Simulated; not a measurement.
# Sn2, PBE: a self-consistent calculation at fixed positions

Program: an electronic-structure code (development build), plane waves with its own PAW datasets. The cell is a known structure type with other elements put in, at an estimated volume. It was generated, and needn't be a real material.

## Input

Lengths are in Å, energies in eV and positions fractional. Keys for the starting density, mixing and convergence are left out.

```yaml
crystal:
  lattice:
    - [1.697984, 2.940992, 0.0]
    - [-1.697984, 2.940992, 0.0]
    - [0.0, 0.0, 5.545197]
  atoms:
    - { symbol: Sn, position: [0.33333, 0.33334, 0.25] }
    - { symbol: Sn, position: [0.66666, 0.66667, 0.75] }
kpoints:
  mp_grid: { grid: [6, 6, 3], shift: [0.0, 0.0, 0.0] }
magnetization:
  spin_polarized: false
scf:
  occupations: { method: fermi_dirac }
  lower_state_search: "off"
hamiltonian:
  pseudopotentials: { kind: paw }
  xc: pbe
basis:
  ecutwfc: 420
```

## Result

- Free energy: -12048.2946 eV per cell, -6024.1473 eV per atom (its zero depends on the PAW datasets)
- Energy extrapolated to zero smearing: -12048.2736 eV per cell
- Valence electrons: 28
- k-points at the start of the run: 14
- Spin: not polarised

Electrons near each atom are the smooth valence density's integral over a sphere (radii in Å: Sn 1.40). The spheres may overlap, only waves up to 11 Å⁻¹ are summed, and the values aren't ionic charges.

| Atom | Electrons |
|---|---|
| Sn 1 | 12.11 |
| Sn 2 | 12.11 |

Long-wave Fourier components of the smooth valence density, as its integral over the cell times exp(-iG·r), in electrons:

| h k l | d, Å | Re | Im |
|---|---|---|---|
| 0 1 0 | 2.941 | -7.97 | 0.00 |
| 1 1 0 | 2.941 | -7.97 | 0.00 |
| 1 0 0 | 2.941 | -7.97 | 0.00 |
| 0 0 2 | 2.773 | -15.1 | 0.00 |
| 0 1 1 | 2.598 | -12.3 | 0.00 |
| 0 1 -1 | 2.598 | 12.3 | 0.00 |
| 1 1 1 | 2.598 | 12.3 | 0.00 |
| 1 1 -1 | 2.598 | -12.3 | 0.00 |
| 1 0 1 | 2.598 | -12.3 | 0.00 |
| 1 0 -1 | 2.598 | 12.3 | 0.00 |
| 1 1 2 | 2.017 | 5.28 | 0.00 |
| 1 1 -2 | 2.017 | 5.28 | 0.00 |
| 0 1 2 | 2.017 | 5.28 | 0.00 |
| 0 1 -2 | 2.017 | 5.28 | 0.00 |

This state isn't known to be the ground state.
